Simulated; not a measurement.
# B3La3Pt6, a composed functional: a self-consistent calculation at fixed positions

Program: an electronic-structure code (development build), plane waves with its own PAW datasets. The cell is a slab in vacuum. It was generated, and needn't be a real material.

## Input

Lengths are in Å, energies in eV and positions fractional. Keys for the starting density, mixing and convergence are left out.

```yaml
crystal:
  lattice:
    - [5.568541, 0.0, 0.0]
    - [-2.771799, 4.776635, 0.0]
    - [0.0, 0.0, 23.76473879]
  atoms:
    - { symbol: B, position: [0.46964, 0.94869, 0.57660598] }
    - { symbol: B, position: [0.468365, 0.491256, 0.35767277] }
    - { symbol: B, position: [0.045005, 0.500927, 0.47337719] }
    - { symbol: La, position: [0.471845, 0.019716, 0.42105559] }
    - { symbol: La, position: [0.551529, 0.481036, 0.51960513] }
    - { symbol: La, position: [0.980636, 0.46624, 0.63782447] }
    - { symbol: Pt, position: [0.11594, 0.240052, 0.42357452] }
    - { symbol: Pt, position: [0.839407, 0.09086, 0.52604539] }
    - { symbol: Pt, position: [0.663866, 0.812467, 0.64232723] }
    - { symbol: Pt, position: [0.827786, 0.66619, 0.41839691] }
    - { symbol: Pt, position: [0.142934, 0.821133, 0.52582337] }
    - { symbol: Pt, position: [0.309772, 0.183794, 0.63305896] }
kpoints:
  mp_grid: { grid: [4, 4, 1], shift: [0.5, 0.5, 0.0] }
magnetization:
  spin_polarized: false
scf:
  occupations: { method: methfessel_paxton, width: 0.0566 }
  lower_state_search: "off"
hamiltonian:
  pseudopotentials: { kind: paw }
  xc: { exchange: r2scan, correlation: pbesol }
efield:
  axis: 3
  dipole_correction: true
  amplitude: 0.278
basis:
  ecutwfc: 500
```

## Result

- Free energy: -94601.6252 eV per cell, -7883.4688 eV per atom (its zero depends on the PAW datasets)
- Energy extrapolated to zero smearing: -94601.6245 eV per cell
- Valence electrons: 150
- k-points at the start of the run: 8
- Spin: not polarised

Electrons near each atom are the smooth valence density's integral over a sphere (radii in Å: B 1.15, La 1.40, Pt 1.40). The spheres may overlap, only waves up to 11 Å⁻¹ are summed, and the values aren't ionic charges.

| Atom | Electrons |
|---|---|
| B 1 | 3.01 |
| B 2 | 2.29 |
| B 3 | 3.15 |
| La 4 | 8.27 |
| La 5 | 8.37 |
| La 6 | 8.15 |
| Pt 7 | 17.20 |
| Pt 8 | 17.18 |
| Pt 9 | 16.92 |
| Pt 10 | 17.14 |
| Pt 11 | 17.46 |
| Pt 12 | 16.93 |

Long-wave Fourier components of the smooth valence density, as the integral over the cell of the density times exp(-iG·r), in electrons:

| h k l | d, Å | Re | Im |
|---|---|---|---|
| 0 0 1 | 23.765 | -124 | 18.8 |
| 0 0 2 | 11.882 | 63.9 | -18.9 |
| 0 0 3 | 7.922 | -5.53 | -1.01 |
| 0 0 4 | 5.941 | -22.3 | 23.7 |
| 1 0 0 | 4.816 | 12.8 | 3.48 |
| 1 -1 0 | 4.805 | 21.6 | -2.55 |
| 0 1 0 | 4.777 | 14.5 | 0.84 |
| 0 0 5 | 4.753 | 17.0 | -28.3 |
| 1 0 1 | 4.720 | -14.3 | -10.6 |
| 1 0 -1 | 4.720 | -14.9 | 5.11 |
| 1 -1 1 | 4.710 | -19.1 | 4.39 |
| 1 -1 -1 | 4.710 | -11.3 | 1.97 |
| 0 1 1 | 4.683 | -14.8 | 8.09 |
| 0 1 -1 | 4.683 | -11.6 | -9.61 |

This state isn't known to be the ground state.
